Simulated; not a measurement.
# Ba4P4Ag4, a composed functional: a self-consistent calculation at fixed positions

Program: an electronic-structure code (development build), plane waves with its own PAW datasets. The cell is a slab in vacuum. It was generated, and needn't be a real material.

## Input

Lengths are in Å, energies in eV and positions fractional. Keys for the starting density, mixing and convergence are left out.

```yaml
crystal:
  lattice:
    - [4.477685, 0.0, 0.0]
    - [-2.835422, 9.89303, 0.0]
    - [0.0, 0.0, 22.6949181]
  atoms:
    - { symbol: Ba, position: [0.690349, 0.119514, 0.4666967] }
    - { symbol: Ba, position: [0.302125, 0.335049, 0.61743763] }
    - { symbol: Ba, position: [0.883105, 0.544984, 0.38378375] }
    - { symbol: Ba, position: [0.466448, 0.715939, 0.53671549] }
    - { symbol: P, position: [0.053451, 0.845132, 0.45267067] }
    - { symbol: P, position: [0.619506, 0.042787, 0.61366937] }
    - { symbol: P, position: [0.339734, 0.380629, 0.46960694] }
    - { symbol: P, position: [0.887154, 0.536444, 0.62546681] }
    - { symbol: Ag, position: [0.239678, 0.272381, 0.37453319] }
    - { symbol: Ag, position: [0.83403, 0.459374, 0.54117467] }
    - { symbol: Ag, position: [0.483953, 0.818912, 0.40164369] }
    - { symbol: Ag, position: [0.106651, 0.961804, 0.559762] }
kpoints:
  mp_grid: { grid: [4, 2, 1], shift: [0.0, 0.0, 0.0] }
magnetization:
  spin_polarized: false
scf:
  occupations: { method: cold, width: 0.1983 }
  lower_state_search: "off"
hamiltonian:
  pseudopotentials: { kind: paw }
  xc: { exchange: r2scan, correlation: pbesol }
efield:
  axis: 3
  dipole_correction: true
basis:
  ecutwfc: 500
```

## Result

- Free energy: -57397.0646 eV per cell, -4783.0887 eV per atom (its zero depends on the PAW datasets)
- Energy extrapolated to zero smearing: -57397.0702 eV per cell
- Valence electrons: 136
- k-points at the start of the run: 6
- Spin: not polarised

Electrons near each atom are the smooth valence density's integral over a sphere (radii in Å: Ba 1.40, P 1.39, Ag 1.40). The spheres may overlap, only waves up to 11 Å⁻¹ are summed, and the values aren't ionic charges.

| Atom | Electrons |
|---|---|
| Ba 1 | 7.35 |
| Ba 2 | 7.42 |
| Ba 3 | 7.34 |
| Ba 4 | 7.38 |
| P 5 | 4.56 |
| P 6 | 4.19 |
| P 7 | 4.48 |
| P 8 | 4.89 |
| Ag 9 | 18.06 |
| Ag 10 | 18.47 |
| Ag 11 | 18.14 |
| Ag 12 | 18.05 |

Long-wave Fourier components of the smooth valence density, as its integral over the cell times exp(-iG·r), in electrons:

| h k l | d, Å | Re | Im |
|---|---|---|---|
| 0 0 1 | 22.695 | -115 | -7.83 |
| 0 0 2 | 11.348 | 62.6 | 8.62 |
| 0 1 0 | 9.893 | -3.87 | -3.81 |
| 0 1 1 | 9.069 | 1.96 | 0.28 |
| 0 1 -1 | 9.069 | 1.68 | 0.82 |
| 0 0 3 | 7.565 | -6.85 | 0.28 |
| 0 1 2 | 7.457 | 0.86 | 7.39 |
| 0 1 -2 | 7.457 | 3.61 | 5.06 |
| 0 1 3 | 6.009 | -0.69 | -12.9 |
| 0 1 -3 | 6.009 | -7.20 | -7.29 |
| 0 0 4 | 5.674 | -28.5 | -15.7 |
| 0 2 0 | 4.947 | 4.58 | 29.0 |
| 0 1 4 | 4.922 | -3.29 | 11.3 |
| 0 1 -4 | 4.922 | 4.55 | 1.93 |

This state isn't known to be the ground state.
